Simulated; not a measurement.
# La2Bi2, r2SCAN: a self-consistent calculation at fixed positions

Program: an electronic-structure code (development build), plane waves with its own PAW datasets. The cell is a crystal's, with a point defect. It was generated, and needn't be a real material.

## Input

Lengths are in Å, energies in eV and positions fractional. Keys for the starting density, mixing and convergence are left out.

```yaml
crystal:
  lattice:
    - [4.098303, -0.006035, -4.137758]
    - [-0.009834, 4.048743, -0.0038]
    - [4.050389, -0.013634, 4.089843]
  atoms:
    - { symbol: La, position: [0.991571, 0.995664, 0.993664] }
    - { symbol: Bi, position: [0.501518, 0.036971, 0.496172] }
    - { symbol: La, position: [0.997748, 0.507569, 0.505157] }
    - { symbol: Bi, position: [0.487879, 0.515379, 0.988481] }
kpoints:
  mp_grid: { grid: [3, 5, 3], shift: [0.5, 0.5, 0.5] }
magnetization:
  spin_polarized: false
scf:
  occupations: { method: fermi_dirac }
  lower_state_search: "off"
hamiltonian:
  pseudopotentials: { kind: paw }
  xc: r2scan
basis:
  ecutwfc: 500
```

## Result

- Free energy: -37353.7546 eV per cell, -9338.4387 eV per atom (its zero depends on the PAW datasets)
- Energy extrapolated to zero smearing: -37353.6961 eV per cell
- Valence electrons: 52
- k-points at the start of the run: 23
- Spin: not polarised

Electrons near each atom are the smooth valence density's integral over a sphere (radii in Å: La 1.40, Bi 1.40). The spheres may overlap, only waves up to 11 Å⁻¹ are summed, and the values aren't ionic charges.

| Atom | Electrons |
|---|---|
| La 1 | 8.24 |
| Bi 2 | 12.83 |
| La 3 | 8.24 |
| Bi 4 | 12.83 |

Long-wave Fourier components of the smooth valence density, as its integral over the cell times exp(-iG·r), in electrons:

| h k l | d, Å | Re | Im |
|---|---|---|---|
| 1 0 0 | 5.824 | -8.65 | -0.28 |
| 0 0 1 | 5.756 | -0.03 | 1.18 |
| 1 0 -1 | 4.114 | 0.00 | -0.61 |
| 1 0 1 | 4.074 | 0.09 | -0.70 |
| 0 1 0 | 4.049 | -0.23 | -0.93 |
| 1 -1 0 | 3.328 | 0.09 | -0.59 |
| 1 1 0 | 3.321 | 0.24 | 2.44 |
| 0 1 -1 | 3.319 | -7.96 | 3.59 |
| 0 1 1 | 3.304 | -8.20 | 1.97 |
| 2 0 0 | 2.912 | 22.7 | 1.52 |
| 1 1 -1 | 2.888 | 22.1 | -2.54 |
| 1 -1 -1 | 2.883 | 22.1 | 2.53 |
| 1 -1 1 | 2.879 | 21.8 | 4.01 |
| 0 0 2 | 2.878 | 22.3 | 1.51 |

This state isn't known to be the ground state.
